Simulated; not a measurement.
# La2Bi2, PBE: a self-consistent calculation at fixed positions

Program: an electronic-structure code (development build), plane waves with its own PAW datasets. The cell is disordered. It was generated, and needn't be a real material.

## Input

Lengths are in Å, energies in eV and positions fractional. Keys for the starting density, mixing and convergence are left out.

```yaml
crystal:
  lattice:
    - [5.256209, 0.488174, 0.253088]
    - [0.829322, 5.365649, -0.368375]
    - [0.090067, -0.145448, 5.807515]
  atoms:
    - { symbol: La, position: [0.578622, 0.744863, 0.461872] }
    - { symbol: La, position: [0.397001, 0.2382, 0.036946] }
    - { symbol: Bi, position: [0.996114, 0.193884, 0.580398] }
    - { symbol: Bi, position: [0.976666, 0.783961, 0.905991] }
kpoints:
  mp_grid: { grid: [4, 4, 3], shift: [0.5, 0.5, 0.0] }
magnetization:
  spin_polarized: false
scf:
  occupations: { method: fermi_dirac }
  lower_state_search: "off"
hamiltonian:
  pseudopotentials: { kind: paw }
  xc: pbe
basis:
  ecutwfc: 420
```

## Result

- Free energy: -37294.7619 eV per cell, -9323.6905 eV per atom (its zero depends on the PAW datasets)
- Energy extrapolated to zero smearing: -37294.6610 eV per cell
- Valence electrons: 52
- k-points at the start of the run: 24
- Spin: not polarised

Electrons near each atom are the smooth valence density's integral over a sphere (radii in Å: La 1.40, Bi 1.40). The spheres may overlap, only waves up to 11 Å⁻¹ are summed, and the values aren't ionic charges.

| Atom | Electrons |
|---|---|
| La 1 | 8.16 |
| La 2 | 8.15 |
| Bi 3 | 12.87 |
| Bi 4 | 12.87 |

Long-wave Fourier components of the smooth valence density, as its integral over the cell times exp(-iG·r), in electrons:

| h k l | d, Å | Re | Im |
|---|---|---|---|
| 0 0 1 | 5.765 | -0.54 | 9.17 |
| 0 1 0 | 5.253 | 6.97 | 0.49 |
| 1 0 0 | 5.112 | 11.1 | 1.07 |
| 1 1 0 | 4.220 | -2.35 | -0.19 |
| 0 1 -1 | 4.110 | 0.20 | 2.42 |
| 1 0 1 | 3.998 | -1.18 | 7.66 |
| 0 1 1 | 3.690 | -1.50 | 8.09 |
| 1 0 -1 | 3.673 | 0.94 | -16.5 |
| 1 1 -1 | 3.432 | -2.29 | 19.5 |
| 1 1 1 | 3.379 | -4.49 | 25.3 |
| 1 -1 0 | 3.282 | 10.5 | 0.20 |
| 1 -1 1 | 3.015 | 0.78 | -17.4 |
| 0 0 2 | 2.883 | 13.5 | 0.64 |
| 1 -1 -1 | 2.713 | -0.27 | -18.2 |

This state isn't known to be the ground state.
